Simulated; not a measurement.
# NdLaCo2O3Se2, r2SCAN: a self-consistent calculation at fixed positions

Program: an electronic-structure code (development build), plane waves with its own PAW datasets. The cell is a crystal's, with a point defect. It was generated, and needn't be a real material.

## Input

Lengths are in Å, energies in eV and positions fractional. Keys for the starting density, mixing and convergence are left out.

```yaml
crystal:
  lattice:
    - [-0.003138, 4.008281, -0.002658]
    - [4.007725, -0.003138, -0.002613]
    - [2.008209, 2.008588, -9.084717]
  atoms:
    - { symbol: Nd, position: [0.704124, 0.673826, 0.624927] }
    - { symbol: La, position: [0.310109, 0.308855, 0.36968] }
    - { symbol: Co, position: [0.991155, 0.527133, 0.991517] }
    - { symbol: Co, position: [0.508066, 0.987162, 0.003975] }
    - { symbol: O, position: [0.260795, 0.74846, 0.503343] }
    - { symbol: O, position: [0.721991, 0.263591, 0.503315] }
    - { symbol: O, position: [0.480611, 0.510619, 0.001282] }
    - { symbol: Se, position: [0.08652, 0.124147, 0.81508] }
    - { symbol: Se, position: [0.896921, 0.885113, 0.197618] }
kpoints:
  mp_grid: { grid: [5, 5, 2], shift: [0.5, 0.5, 0.0] }
magnetization:
  spin_polarized: false
scf:
  occupations: { method: fermi_dirac }
  lower_state_search: standard
hamiltonian:
  pseudopotentials: { kind: paw }
  xc: r2scan
basis:
  ecutwfc: 500
```

## Result

- Free energy: -36541.5982 eV per cell, -4060.1776 eV per atom (its zero depends on the PAW datasets)
- Energy extrapolated to zero smearing: -36541.3541 eV per cell
- Valence electrons: 109
- k-points at the start of the run: 26
- Spin: not polarised

Electrons near each atom are the smooth valence density's integral over a sphere (radii in Å: Nd 1.40, La 1.40, Co 1.39, O 0.95, Se 1.40). The spheres may overlap, only waves up to 11 Å⁻¹ are summed, and the values aren't ionic charges.

| Atom | Electrons |
|---|---|
| Nd 1 | 11.61 |
| La 2 | 8.30 |
| Co 3 | 16.61 |
| Co 4 | 16.62 |
| O 5 | 5.78 |
| O 6 | 5.79 |
| O 7 | 5.70 |
| Se 8 | 15.12 |
| Se 9 | 15.13 |

Long-wave Fourier components of the smooth valence density, as its integral over the cell times exp(-iG·r), in electrons:

| h k l | d, Å | Re | Im |
|---|---|---|---|
| 0 0 1 | 9.082 | 22.3 | 2.10 |
| 0 0 2 | 4.541 | 25.2 | -1.02 |
| 1 0 1 | 3.915 | 10.3 | 0.00 |
| 0 1 1 | 3.915 | 13.0 | -1.75 |
| 1 0 0 | 3.913 | 9.96 | 4.75 |
| 0 1 0 | 3.913 | 6.96 | 5.56 |
| 1 0 2 | 3.344 | 0.11 | 3.74 |
| 0 1 2 | 3.344 | 4.03 | 3.86 |
| 1 0 -1 | 3.340 | 2.18 | -2.42 |
| 0 1 -1 | 3.340 | -1.26 | 4.05 |
| 0 0 3 | 3.027 | 8.61 | 6.04 |
| 1 -1 0 | 2.836 | 1.85 | -0.61 |
| 1 1 1 | 2.832 | 1.55 | 0.76 |
| 1 -1 1 | 2.707 | -11.9 | 2.38 |

This state isn't known to be the ground state.
